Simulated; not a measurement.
# Ni5Hf, r2SCAN: a self-consistent calculation at fixed positions

Program: an electronic-structure code (development build), plane waves with its own PAW datasets. The cell is a known structure type with other elements put in, then strained and with its atoms displaced. It was generated, and needn't be a real material.

## Input

Lengths are in Å, energies in eV and positions fractional. Keys for the starting density, mixing and convergence are left out.

```yaml
crystal:
  lattice:
    - [-0.087924, 3.416011, 3.435229]
    - [3.273961, -0.052889, 3.400194]
    - [3.202076, 3.30909, 0.018997]
  atoms:
    - { symbol: Ni, position: [0.266357, 0.23238, 0.272228] }
    - { symbol: Hf, position: [0.971603, 0.013244, 0.012939] }
    - { symbol: Ni, position: [0.676325, 0.630446, 0.604146] }
    - { symbol: Ni, position: [0.088333, 0.662362, 0.611235] }
    - { symbol: Ni, position: [0.646426, 0.663681, 0.086483] }
    - { symbol: Ni, position: [0.651124, 0.13116, 0.601126] }
kpoints:
  mp_grid: { grid: [5, 5, 5], shift: [0.5, 0.5, 0.5] }
magnetization:
  spin_polarized: false
scf:
  occupations: { method: fermi_dirac }
  lower_state_search: "off"
hamiltonian:
  pseudopotentials: { kind: paw }
  xc: r2scan
basis:
  ecutwfc: 500
```

## Result

- Free energy: -44959.9551 eV per cell, -7493.3259 eV per atom (its zero depends on the PAW datasets)
- Energy extrapolated to zero smearing: -44959.8382 eV per cell
- Valence electrons: 116
- k-points at the start of the run: 63
- Spin: not polarised

Electrons near each atom are the smooth valence density's integral over a sphere (radii in Å: Ni 1.38, Hf 1.40). The spheres may overlap, only waves up to 11 Å⁻¹ are summed, and the values aren't ionic charges.

| Atom | Electrons |
|---|---|
| Ni 1 | 17.52 |
| Hf 2 | 24.08 |
| Ni 3 | 18.26 |
| Ni 4 | 18.30 |
| Ni 5 | 18.19 |
| Ni 6 | 18.15 |

Long-wave Fourier components of the smooth valence density, as its integral over the cell times exp(-iG·r), in electrons:

| h k l | d, Å | Re | Im |
|---|---|---|---|
| 1 0 0 | 3.966 | 6.43 | 18.6 |
| 0 1 0 | 3.913 | 5.95 | 9.10 |
| 1 1 1 | 3.828 | 1.74 | -7.44 |
| 0 0 1 | 3.801 | -4.96 | 3.43 |
| 1 1 0 | 3.408 | -3.19 | 3.33 |
| 1 0 1 | 3.386 | -4.38 | 4.76 |
| 0 1 1 | 3.279 | 1.56 | -2.47 |
| 2 1 1 | 2.421 | 27.8 | -3.25 |
| 1 -1 0 | 2.414 | 26.8 | -4.79 |
| 0 1 -1 | 2.383 | 26.9 | 5.03 |
| 1 0 -1 | 2.368 | 25.0 | -2.07 |
| 1 2 1 | 2.358 | 25.7 | -3.30 |
| 1 1 2 | 2.301 | 25.1 | -1.12 |
| 2 0 1 | 2.075 | 29.8 | 25.7 |

This state isn't known to be the ground state.
